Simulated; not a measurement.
# Ru4Tb2Ge4, a composed functional: a self-consistent calculation at fixed positions

Program: an electronic-structure code (development build), plane waves with its own PAW datasets. The cell is a slab in vacuum. It was generated, and needn't be a real material.

## Input

Lengths are in Å, energies in eV and positions fractional. Keys for the starting density, mixing and convergence are left out.

```yaml
crystal:
  lattice:
    - [5.788427, 0.0, 0.0]
    - [-0.025367, -5.972829, 0.0]
    - [0.0, 0.0, 21.01682291]
  atoms:
    - { symbol: Ru, position: [0.655527, 0.003057, 0.43472328] }
    - { symbol: Ru, position: [0.901553, 0.510663, 0.56552913] }
    - { symbol: Ru, position: [0.599537, 0.493349, 0.44971716] }
    - { symbol: Ru, position: [0.936093, 0.014626, 0.5698273] }
    - { symbol: Tb, position: [0.125379, 0.787081, 0.43509376] }
    - { symbol: Tb, position: [0.416413, 0.276825, 0.56791707] }
    - { symbol: Ge, position: [0.311541, 0.284893, 0.40443791] }
    - { symbol: Ge, position: [0.551804, 0.759615, 0.53219077] }
    - { symbol: Ge, position: [0.989347, 0.282978, 0.48589105] }
    - { symbol: Ge, position: [0.206612, 0.757342, 0.59556209] }
kpoints:
  mp_grid: { grid: [3, 3, 1], shift: [0.0, 0.5, 0.0] }
magnetization:
  spin_polarized: false
scf:
  occupations: { method: fermi_dirac }
  lower_state_search: "off"
hamiltonian:
  pseudopotentials: { kind: paw }
  xc:
    exchange: { pbe: { weight: 1.0, kappa: 1.123, mu: 0.1483 } }
    correlation: pbesol
efield:
  axis: 3
  dipole_correction: true
  amplitude: -0.187
basis:
  ecutwfc: 420
```

## Result

- Free energy: -60150.0830 eV per cell, -6015.0083 eV per atom (its zero depends on the PAW datasets)
- Energy extrapolated to zero smearing: -60149.1281 eV per cell
- Valence electrons: 158
- k-points at the start of the run: 5
- Spin: not polarised

Electrons near each atom are the smooth valence density's integral over a sphere (radii in Å: Ru 1.40, Tb 1.40, Ge 1.40). The spheres may overlap, only waves up to 11 Å⁻¹ are summed, and the values aren't ionic charges.

| Atom | Electrons |
|---|---|
| Ru 1 | 14.88 |
| Ru 2 | 15.25 |
| Ru 3 | 15.18 |
| Ru 4 | 15.10 |
| Tb 5 | 16.79 |
| Tb 6 | 16.83 |
| Ge 7 | 13.09 |
| Ge 8 | 13.26 |
| Ge 9 | 13.46 |
| Ge 10 | 13.31 |

Long-wave Fourier components of the smooth valence density, as its integral over the cell times exp(-iG·r), in electrons:

| h k l | d, Å | Re | Im |
|---|---|---|---|
| 0 0 1 | 21.017 | -143 | 3.77 |
| 0 0 2 | 10.508 | 103 | -6.22 |
| 0 0 3 | 7.006 | -49.7 | 6.57 |
| 0 1 0 | 5.973 | -2.99 | -0.91 |
| 1 0 0 | 5.788 | 1.80 | -5.14 |
| 0 1 1 | 5.745 | -1.60 | -0.32 |
| 0 1 -1 | 5.745 | 8.15 | 2.14 |
| 1 0 1 | 5.581 | -1.59 | 9.51 |
| 1 0 -1 | 5.581 | -1.51 | -5.45 |
| 0 0 4 | 5.254 | -1.24 | -4.86 |
| 0 1 2 | 5.193 | 2.86 | 1.33 |
| 0 1 -2 | 5.193 | -10.9 | -3.26 |
| 1 0 2 | 5.070 | 1.00 | -6.29 |
| 1 0 -2 | 5.070 | 0.88 | 17.8 |

This state isn't known to be the ground state.
